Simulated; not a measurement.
# Cs3Se2O8H, a composed functional: a self-consistent calculation at fixed positions

Program: an electronic-structure code (development build), plane waves with its own PAW datasets. The cell is disordered. It was generated, and needn't be a real material.

## Input

Lengths are in Å, energies in eV and positions fractional. Keys for the starting density, mixing and convergence are left out.

```yaml
crystal:
  lattice:
    - [6.635376, 0.4729, 0.374276]
    - [0.85303, 6.393429, -0.384584]
    - [0.153681, -1.777521, 6.714739]
  atoms:
    - { symbol: Cs, position: [0.749055, 0.053283, 0.177536] }
    - { symbol: Cs, position: [0.242312, 0.174656, 0.610315] }
    - { symbol: Cs, position: [0.325773, 0.7635, 0.945082] }
    - { symbol: Se, position: [0.782022, 0.561426, 0.670506] }
    - { symbol: Se, position: [0.060831, 0.732402, 0.576638] }
    - { symbol: O, position: [0.589349, 0.447042, 0.077208] }
    - { symbol: O, position: [0.79459, 0.49857, 0.225585] }
    - { symbol: O, position: [0.35221, 0.708185, 0.348954] }
    - { symbol: O, position: [0.404987, 0.435223, 0.381794] }
    - { symbol: O, position: [0.012421, 0.529759, 0.035711] }
    - { symbol: O, position: [0.798488, 0.016385, 0.58187] }
    - { symbol: O, position: [0.945741, 0.691652, 0.304387] }
    - { symbol: O, position: [0.973108, 0.387539, 0.377743] }
    - { symbol: H, position: [0.391793, 0.244629, 0.027099] }
kpoints:
  mp_grid: { grid: [3, 3, 3], shift: [0.5, 0.0, 0.0] }
magnetization:
  spin_polarized: false
scf:
  occupations: { method: fermi_dirac }
  lower_state_search: "off"
hamiltonian:
  pseudopotentials: { kind: paw }
  xc: { exchange: r2scan, correlation: pbe }
basis:
  ecutwfc: 500
```

## Result

- Free energy: -32545.5680 eV per cell, -2324.6834 eV per atom (its zero depends on the PAW datasets)
- Energy extrapolated to zero smearing: -32545.4288 eV per cell
- Valence electrons: 108
- k-points at the start of the run: 14
- Spin: not polarised

Electrons near each atom are the smooth valence density's integral over a sphere (radii in Å: Cs 1.40, Se 1.40, O 0.95, H 0.66). The spheres may overlap, only waves up to 11 Å⁻¹ are summed, and the values aren't ionic charges.

| Atom | Electrons |
|---|---|
| Cs 1 | 6.73 |
| Cs 2 | 6.72 |
| Cs 3 | 6.72 |
| Se 4 | 14.77 |
| Se 5 | 14.79 |
| O 6 | 5.32 |
| O 7 | 5.27 |
| O 8 | 5.33 |
| O 9 | 5.30 |
| O 10 | 5.31 |
| O 11 | 5.35 |
| O 12 | 5.40 |
| O 13 | 5.41 |
| H 14 | 0.45 |

Long-wave Fourier components of the smooth valence density, as its integral over the cell times exp(-iG·r), in electrons:

| h k l | d, Å | Re | Im |
|---|---|---|---|
| 0 0 1 | 6.556 | -21.6 | -4.50 |
| 1 0 0 | 6.477 | 19.5 | 10.8 |
| 0 1 0 | 5.987 | -28.6 | 20.2 |
| 0 1 -1 | 5.381 | 7.61 | -13.0 |
| 1 1 0 | 5.000 | -0.78 | 4.54 |
| 1 0 1 | 4.934 | -14.5 | 6.78 |
| 1 1 -1 | 4.358 | -1.46 | -1.95 |
| 1 0 -1 | 4.339 | -15.6 | -3.65 |
| 1 -1 0 | 3.969 | -9.52 | -20.8 |
| 1 -1 1 | 3.950 | 6.89 | 12.9 |
| 0 1 1 | 3.841 | -5.25 | -1.99 |
| 1 1 1 | 3.679 | 7.54 | -14.4 |
| 0 1 -2 | 3.377 | 1.74 | 2.37 |
| 0 0 2 | 3.278 | 2.68 | -17.9 |

This state isn't known to be the ground state.
